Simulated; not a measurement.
# Cl4Nb2S4, r2SCAN: a self-consistent calculation at fixed positions

Program: an electronic-structure code (development build), plane waves with its own PAW datasets. The cell is strained, with displaced atoms. It was generated, and needn't be a real material.

## Input

Lengths are in Å, energies in eV and positions fractional. Keys for the starting density, mixing and convergence are left out.

```yaml
crystal:
  lattice:
    - [5.928713, -0.113379, -0.247139]
    - [3.064507, -5.557202, 0.195423]
    - [2.517165, 0.315848, -6.47337]
  atoms:
    - { symbol: Cl, position: [0.437224, 0.521742, 0.209665] }
    - { symbol: Cl, position: [0.97075, 0.604822, 0.758284] }
    - { symbol: Cl, position: [0.576101, 0.391211, 0.766827] }
    - { symbol: Cl, position: [0.00892, 0.416833, 0.248923] }
    - { symbol: Nb, position: [0.135159, 0.757369, 0.006898] }
    - { symbol: Nb, position: [0.881292, 0.251705, 0.997295] }
    - { symbol: S, position: [0.872505, 0.000728, 0.307264] }
    - { symbol: S, position: [0.098615, 0.043391, 0.686944] }
    - { symbol: S, position: [0.628716, 0.018969, 0.131985] }
    - { symbol: S, position: [0.350197, 0.986603, 0.843177] }
kpoints:
  mp_grid: { grid: [4, 4, 3], shift: [0.0, 0.0, 0.0] }
magnetization:
  spin_polarized: false
scf:
  occupations: { method: fermi_dirac }
  lower_state_search: "off"
hamiltonian:
  pseudopotentials: { kind: paw }
  xc: r2scan
basis:
  ecutwfc: 500
```

## Result

- Free energy: -17092.5640 eV per cell, -1709.2564 eV per atom (its zero depends on the PAW datasets)
- Energy extrapolated to zero smearing: -17092.5536 eV per cell
- Valence electrons: 78
- k-points at the start of the run: 26
- Spin: not polarised

Electrons near each atom are the smooth valence density's integral over a sphere (radii in Å: Cl 1.28, Nb 1.40, S 1.32). The spheres may overlap, only waves up to 11 Å⁻¹ are summed, and the values aren't ionic charges.

| Atom | Electrons |
|---|---|
| Cl 1 | 6.46 |
| Cl 2 | 6.21 |
| Cl 3 | 6.29 |
| Cl 4 | 6.24 |
| Nb 5 | 11.68 |
| Nb 6 | 11.95 |
| S 7 | 5.54 |
| S 8 | 5.66 |
| S 9 | 5.43 |
| S 10 | 5.78 |

Long-wave Fourier components of the smooth valence density, as the integral over the cell of the density times exp(-iG·r), in electrons:

| h k l | d, Å | Re | Im |
|---|---|---|---|
| 0 0 1 | 6.330 | 26.6 | 0.30 |
| 0 1 0 | 5.470 | -0.90 | -3.61 |
| 1 1 0 | 5.019 | 16.1 | 0.83 |
| 1 0 1 | 4.821 | 10.7 | -0.51 |
| 1 1 1 | 4.744 | 17.9 | -0.36 |
| 1 0 0 | 4.714 | 15.4 | 0.64 |
| 0 1 -1 | 4.400 | 1.56 | -1.36 |
| 0 1 1 | 3.919 | -0.18 | 1.59 |
| 1 1 -1 | 3.433 | 3.79 | 0.12 |
| 1 0 2 | 3.316 | 6.79 | 0.09 |
| 1 0 -1 | 3.212 | 2.85 | -0.79 |
| 1 1 2 | 3.177 | 10.9 | -2.92 |
| 0 0 2 | 3.165 | -5.61 | -1.43 |
| 1 2 0 | 3.143 | -11.1 | -3.21 |

This state isn't known to be the ground state.
